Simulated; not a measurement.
# BiRb2KI6, r2SCAN: a self-consistent calculation at fixed positions

Program: an electronic-structure code (development build), plane waves with its own PAW datasets. The cell is a known structure type with other elements put in, at an estimated volume. It was generated, and needn't be a real material.

## Input

Lengths are in Å, energies in eV and positions fractional. Keys for the starting density, mixing and convergence are left out.

```yaml
crystal:
  lattice:
    - [0.0, 5.800869, 5.800869]
    - [5.800869, 0.0, 5.800869]
    - [5.800869, 5.800869, 0.0]
  atoms:
    - { symbol: Bi, position: [0.0, 0.0, 0.0] }
    - { symbol: Rb, position: [0.25, 0.25, 0.25] }
    - { symbol: Rb, position: [0.75, 0.75, 0.75] }
    - { symbol: K, position: [0.5, 0.5, 0.5] }
    - { symbol: I, position: [0.76, 0.24, 0.24] }
    - { symbol: I, position: [0.24, 0.76, 0.24] }
    - { symbol: I, position: [0.24, 0.76, 0.76] }
    - { symbol: I, position: [0.76, 0.24, 0.76] }
    - { symbol: I, position: [0.24, 0.24, 0.76] }
    - { symbol: I, position: [0.76, 0.76, 0.24] }
kpoints:
  mp_grid: { grid: [3, 3, 3], shift: [0.0, 0.0, 0.0] }
magnetization:
  spin_polarized: false
scf:
  occupations: { method: cold, width: 0.045 }
  lower_state_search: "off"
hamiltonian:
  pseudopotentials: { kind: paw }
  xc: r2scan
basis:
  ecutwfc: 500
```

## Result

- Free energy: -65686.9595 eV per cell, -6568.6960 eV per atom (its zero depends on the PAW datasets)
- Energy extrapolated to zero smearing: -65686.9595 eV per cell
- Valence electrons: 144
- k-points at the start of the run: 4
- Spin: not polarised

Electrons near each atom are the smooth valence density's integral over a sphere (radii in Å: Bi 1.40, Rb 1.40, K 1.40, I 1.40). The spheres may overlap, only waves up to 11 Å⁻¹ are summed, and the values aren't ionic charges.

| Atom | Electrons |
|---|---|
| Bi 1 | 12.97 |
| Rb 2 | 7.44 |
| Rb 3 | 7.44 |
| K 4 | 8.01 |
| I 5 | 15.22 |
| I 6 | 15.22 |
| I 7 | 15.22 |
| I 8 | 15.22 |
| I 9 | 15.22 |
| I 10 | 15.22 |

Long-wave Fourier components of the smooth valence density, as its integral over the cell times exp(-iG·r), in electrons:

| h k l | d, Å | Re | Im |
|---|---|---|---|
| 0 0 1 | 6.698 | 10.7 | 0.00 |
| 0 1 0 | 6.698 | 10.7 | 0.00 |
| 1 0 0 | 6.698 | 10.7 | 0.00 |
| 1 1 1 | 6.698 | 10.7 | 0.00 |
| 0 1 1 | 5.801 | 35.1 | 0.00 |
| 1 0 1 | 5.801 | 35.1 | 0.00 |
| 1 1 0 | 5.801 | 35.1 | 0.00 |
| 0 1 -1 | 4.102 | 2.79 | 0.00 |
| 1 0 -1 | 4.102 | 2.79 | 0.00 |
| 1 1 2 | 4.102 | 2.79 | 0.00 |
| 1 2 1 | 4.102 | 2.79 | 0.00 |
| 1 -1 0 | 4.102 | 2.79 | 0.00 |
| 2 1 1 | 4.102 | 2.79 | 0.00 |
| 0 1 2 | 3.498 | 1.94 | 0.00 |

This state isn't known to be the ground state.
